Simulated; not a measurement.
# Si4Ta4Pd4, r2SCAN: a self-consistent calculation at fixed positions

Program: an electronic-structure code (development build), plane waves with its own PAW datasets. The cell is a known structure type with other elements put in, then strained and with its atoms displaced. It was generated, and needn't be a real material.

## Input

Lengths are in Å, energies in eV and positions fractional. Keys for the starting density, mixing and convergence are left out.

```yaml
crystal:
  lattice:
    - [6.470077, -0.097325, -0.082812]
    - [-0.057285, 3.785058, 0.062047]
    - [-0.094936, 0.120848, 7.49964]
  atoms:
    - { symbol: Si, position: [0.777717, 0.254962, 0.632749] }
    - { symbol: Si, position: [0.723108, 0.742597, 0.131175] }
    - { symbol: Si, position: [0.275664, 0.239836, 0.868847] }
    - { symbol: Si, position: [0.225267, 0.757561, 0.355929] }
    - { symbol: Ta, position: [0.024288, 0.250909, 0.174771] }
    - { symbol: Ta, position: [0.462415, 0.762729, 0.679704] }
    - { symbol: Ta, position: [0.525885, 0.269168, 0.327496] }
    - { symbol: Ta, position: [0.958806, 0.756308, 0.823415] }
    - { symbol: Pd, position: [0.137738, 0.233724, 0.549375] }
    - { symbol: Pd, position: [0.365509, 0.746183, 0.064005] }
    - { symbol: Pd, position: [0.637713, 0.248916, 0.92408] }
    - { symbol: Pd, position: [0.859947, 0.756383, 0.416987] }
kpoints:
  mp_grid: { grid: [3, 5, 3], shift: [0.0, 0.0, 0.5] }
magnetization:
  spin_polarized: false
scf:
  occupations: { method: fermi_dirac }
  lower_state_search: "off"
hamiltonian:
  pseudopotentials: { kind: paw }
  xc: r2scan
basis:
  ecutwfc: 500
```

## Result

- Free energy: -70282.9180 eV per cell, -5856.9098 eV per atom (its zero depends on the PAW datasets)
- Energy extrapolated to zero smearing: -70282.8125 eV per cell
- Valence electrons: 140
- k-points at the start of the run: 23
- Spin: not polarised

Electrons near each atom are the smooth valence density's integral over a sphere (radii in Å: Si 1.40, Ta 1.40, Pd 1.40). The spheres may overlap, only waves up to 11 Å⁻¹ are summed, and the values aren't ionic charges.

| Atom | Electrons |
|---|---|
| Si 1 | 3.90 |
| Si 2 | 4.04 |
| Si 3 | 3.90 |
| Si 4 | 4.00 |
| Ta 5 | 11.11 |
| Ta 6 | 11.05 |
| Ta 7 | 11.08 |
| Ta 8 | 11.07 |
| Pd 9 | 17.70 |
| Pd 10 | 17.79 |
| Pd 11 | 17.78 |
| Pd 12 | 17.77 |

Long-wave Fourier components of the smooth valence density, as its integral over the cell times exp(-iG·r), in electrons:

| h k l | d, Å | Re | Im |
|---|---|---|---|
| 0 0 1 | 7.495 | 0.10 | -1.95 |
| 1 0 0 | 6.466 | -0.47 | 0.71 |
| 1 0 -1 | 4.957 | -18.8 | 3.81 |
| 1 0 1 | 4.837 | -20.0 | -1.33 |
| 0 1 0 | 3.782 | 1.72 | 0.08 |
| 0 0 2 | 3.748 | 14.5 | 5.41 |
| 0 1 1 | 3.421 | -2.79 | 3.79 |
| 0 1 -1 | 3.334 | -0.54 | -0.25 |
| 1 -1 0 | 3.308 | 2.18 | -0.37 |
| 1 0 -2 | 3.278 | 27.7 | -4.55 |
| 2 0 0 | 3.233 | 13.2 | 2.41 |
| 1 1 0 | 3.224 | 1.48 | -1.15 |
| 1 0 2 | 3.208 | -27.1 | -2.88 |
| 1 -1 -1 | 3.072 | -29.2 | 4.25 |

This state isn't known to be the ground state.
